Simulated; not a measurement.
# Pd2ThSi2, a composed functional: a self-consistent calculation at fixed positions

Program: an electronic-structure code (development build), plane waves with its own PAW datasets. The cell is a known structure type with other elements put in, at an estimated volume. It was generated, and needn't be a real material.

## Input

Lengths are in Å, energies in eV and positions fractional. Keys for the starting density, mixing and convergence are left out.

```yaml
crystal:
  lattice:
    - [0.0, 4.157504, 0.0]
    - [4.157504, 0.0, 0.0]
    - [2.078752, 2.078752, -5.109694]
  atoms:
    - { symbol: Pd, position: [0.75, 0.25, 0.5] }
    - { symbol: Pd, position: [0.25, 0.75, 0.5] }
    - { symbol: Th, position: [0.0, 0.0, 0.0] }
    - { symbol: Si, position: [0.375, 0.375, 0.25] }
    - { symbol: Si, position: [0.625, 0.625, 0.75] }
kpoints:
  mp_grid: { grid: [5, 5, 4], shift: [0.0, 0.0, 0.5] }
magnetization:
  spin_polarized: false
scf:
  occupations: { method: gaussian, width: 0.0472 }
  lower_state_search: "off"
hamiltonian:
  pseudopotentials: { kind: paw }
  xc: { exchange: r2scan, correlation: pbesol }
basis:
  ecutwfc: 500
```

## Result

- Free energy: -28535.2392 eV per cell, -5707.0478 eV per atom (its zero depends on the PAW datasets)
- Energy extrapolated to zero smearing: -28535.2372 eV per cell
- Valence electrons: 56
- k-points at the start of the run: 30
- Spin: not polarised

Electrons near each atom are the smooth valence density's integral over a sphere (radii in Å: Pd 1.40, Th 1.40, Si 1.40). The spheres may overlap, only waves up to 11 Å⁻¹ are summed, and the values aren't ionic charges.

| Atom | Electrons |
|---|---|
| Pd 1 | 17.65 |
| Pd 2 | 17.65 |
| Th 3 | 8.48 |
| Si 4 | 3.74 |
| Si 5 | 3.74 |

Long-wave Fourier components of the smooth valence density, as its integral over the cell times exp(-iG·r), in electrons:

| h k l | d, Å | Re | Im |
|---|---|---|---|
| 0 0 1 | 5.110 | -22.9 | 0.00 |
| 0 1 0 | 3.851 | 3.05 | 0.00 |
| 0 1 1 | 3.851 | 3.04 | 0.00 |
| 1 0 0 | 3.851 | 3.05 | 0.00 |
| 1 0 1 | 3.851 | 3.04 | 0.00 |
| 1 1 1 | 2.940 | -17.4 | 0.00 |
| 1 -1 0 | 2.940 | -17.5 | 0.00 |
| 0 1 2 | 2.635 | 3.72 | 0.00 |
| 0 1 -1 | 2.635 | 3.72 | 0.00 |
| 1 0 2 | 2.635 | 3.72 | 0.00 |
| 1 0 -1 | 2.635 | 3.72 | 0.00 |
| 0 0 2 | 2.555 | 21.4 | 0.00 |
| 1 1 0 | 2.548 | 22.7 | 0.00 |
| 1 1 2 | 2.548 | 22.7 | 0.00 |

This state isn't known to be the ground state.
